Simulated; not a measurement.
# S4Tl2Co4, PBE +U: a self-consistent calculation at fixed positions

Program: an electronic-structure code (development build), plane waves with its own PAW datasets. The cell is a slab in vacuum. It was generated, and needn't be a real material.

## Input

Lengths are in Å, energies in eV and positions fractional. Keys for the starting density, mixing and convergence are left out.

```yaml
crystal:
  lattice:
    - [9.232691, 0.0, 0.0]
    - [0.92212, 3.528029, 0.0]
    - [0.0, 0.0, 20.52808377]
  atoms:
    - { symbol: S, position: [0.191136, 0.454172, 0.44136519] }
    - { symbol: S, position: [0.9044, 0.540342, 0.56622341] }
    - { symbol: S, position: [0.557043, 0.695175, 0.44010332] }
    - { symbol: S, position: [0.285114, 0.854746, 0.57903698] }
    - { symbol: Tl, position: [0.855664, 0.9717, 0.4370419] }
    - { symbol: Tl, position: [0.57466, 0.22147, 0.58534861] }
    - { symbol: Co, position: [0.445042, 0.316376, 0.4140669], spin: 3.0 }
    - { symbol: Co, position: [0.173143, 0.472347, 0.54612104], spin: -3.0 }
    - { symbol: Co, position: [0.290612, 0.918097, 0.46447612], spin: 3.0 }
    - { symbol: Co, position: [0.015751, 0.079951, 0.5859331], spin: -3.0 }
kpoints:
  mp_grid: { grid: [2, 5, 1], shift: [0.0, 0.5, 0.0] }
magnetization:
  spin_polarized: true
scf:
  occupations: { method: gaussian, width: 0.0268 }
hamiltonian:
  pseudopotentials: { kind: paw }
  xc: pbe
  hubbard:
    projectors: all-electron-ortho-atomic
    sites: [{ species: Co, l: d, u_eff: 3.3 }]
efield:
  axis: 3
  dipole_correction: true
basis:
  ecutwfc: 420
```

## Result

- Free energy: -46992.8074 eV per cell, -4699.2807 eV per atom (its zero depends on the PAW datasets)
- Energy extrapolated to zero smearing: -46992.8074 eV per cell
- Valence electrons: 118
- k-points at the start of the run: 6
- Spin: collinear
- Total spin moment of the cell: about -0.4 μB

Electrons near each atom are the smooth valence density's integral over a sphere (radii in Å: S 1.32, Tl 1.40, Co 1.39). The spheres may overlap, only waves up to 11 Å⁻¹ are summed, and the values aren't ionic charges. The spin moments are the program's own, from other spheres that don't overlap.

| Atom | Electrons | Spin moment, μB |
|---|---|---|
| S 1 | 5.88 | 0.03 |
| S 2 | 6.09 | -0.07 |
| S 3 | 5.62 | 0.06 |
| S 4 | 5.64 | -0.07 |
| Tl 5 | 11.15 | 0.01 |
| Tl 6 | 11.11 | -0.02 |
| Co 7 | 16.91 | 1.79 |
| Co 8 | 17.22 | -1.87 |
| Co 9 | 17.24 | 1.68 |
| Co 10 | 17.25 | -1.68 |

Long-wave Fourier components of the smooth valence density, as the integral over the cell of the density times exp(-iG·r), in electrons:

| h k l | d, Å | Re | Im |
|---|---|---|---|
| 0 0 1 | 20.528 | -106 | 3.59 |
| 0 0 2 | 10.264 | 73.7 | -5.20 |
| 1 0 0 | 8.933 | 1.28 | -28.1 |
| 1 0 1 | 8.191 | -2.17 | 40.3 |
| 1 0 -1 | 8.191 | -1.50 | 13.3 |
| 0 0 3 | 6.843 | -31.5 | 3.87 |
| 1 0 2 | 6.738 | 3.50 | -46.6 |
| 1 0 -2 | 6.738 | 2.74 | 0.25 |
| 1 0 3 | 5.432 | -4.25 | 45.2 |
| 1 0 -3 | 5.432 | -4.27 | -9.46 |
| 0 0 4 | 5.132 | -8.38 | -0.09 |
| 2 0 0 | 4.466 | 5.56 | 3.28 |
| 1 0 4 | 4.450 | 3.66 | -36.5 |
| 1 0 -4 | 4.450 | 5.11 | 13.0 |

This state isn't known to be the ground state.
